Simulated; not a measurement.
# Ca4I2P2, r2SCAN: a self-consistent calculation at fixed positions

Program: an electronic-structure code (development build), plane waves with its own PAW datasets. The cell is strained, with displaced atoms. It was generated, and needn't be a real material.

## Input

Lengths are in Å, energies in eV and positions fractional. Keys for the starting density, mixing and convergence are left out.

```yaml
crystal:
  lattice:
    - [6.603213, 3.764355, 0.115458]
    - [-2.251106, 3.851019, -0.005214]
    - [-2.122542, 1.347567, 7.478124]
  atoms:
    - { symbol: Ca, position: [0.125081, 0.559557, 0.682491] }
    - { symbol: Ca, position: [0.579565, 0.217654, 0.706795] }
    - { symbol: Ca, position: [0.393874, 0.814493, 0.285095] }
    - { symbol: Ca, position: [0.858606, 0.347036, 0.27602] }
    - { symbol: I, position: [0.014025, 0.966895, 0.005393] }
    - { symbol: I, position: [0.487409, 0.498036, 0.973451] }
    - { symbol: P, position: [0.253752, 0.271576, 0.474134] }
    - { symbol: P, position: [0.700495, 0.716988, 0.55872] }
kpoints:
  mp_grid: { grid: [3, 4, 3], shift: [0.0, 0.5, 0.0] }
magnetization:
  spin_polarized: false
scf:
  occupations: { method: cold, width: 0.0122 }
  lower_state_search: "off"
hamiltonian:
  pseudopotentials: { kind: paw }
  xc: r2scan
basis:
  ecutwfc: 500
```

## Result

- Free energy: -23871.8327 eV per cell, -2983.9791 eV per atom (its zero depends on the PAW datasets)
- Energy extrapolated to zero smearing: -23871.8327 eV per cell
- Valence electrons: 84
- k-points at the start of the run: 18
- Spin: not polarised

Electrons near each atom are the smooth valence density's integral over a sphere (radii in Å: Ca 1.40, I 1.40, P 1.39). The spheres may overlap, only waves up to 11 Å⁻¹ are summed, and the values aren't ionic charges.

| Atom | Electrons |
|---|---|
| Ca 1 | 8.38 |
| Ca 2 | 8.61 |
| Ca 3 | 8.40 |
| Ca 4 | 8.25 |
| I 5 | 15.14 |
| I 6 | 15.20 |
| P 7 | 4.50 |
| P 8 | 4.46 |

Long-wave Fourier components of the smooth valence density, as the integral over the cell of the density times exp(-iG·r), in electrons:

| h k l | d, Å | Re | Im |
|---|---|---|---|
| 1 0 0 | 7.529 | -4.36 | -3.44 |
| 0 0 1 | 7.497 | 12.5 | 2.24 |
| 1 0 -1 | 5.720 | 0.90 | 3.16 |
| 1 0 1 | 4.982 | 2.24 | -4.24 |
| 0 1 0 | 4.278 | -7.84 | -1.21 |
| 0 1 1 | 4.273 | 6.85 | -3.05 |
| 1 -1 -1 | 3.798 | 18.2 | -8.54 |
| 1 1 0 | 3.766 | 21.4 | 1.31 |
| 2 0 0 | 3.765 | 22.3 | -1.08 |
| 0 0 2 | 3.749 | 6.02 | -1.31 |
| 1 -1 0 | 3.675 | 6.38 | -0.90 |
| 1 1 1 | 3.639 | 4.89 | -1.17 |
| 2 0 -1 | 3.566 | 3.00 | -1.53 |
| 1 0 -2 | 3.556 | 1.60 | 2.16 |

This state isn't known to be the ground state.
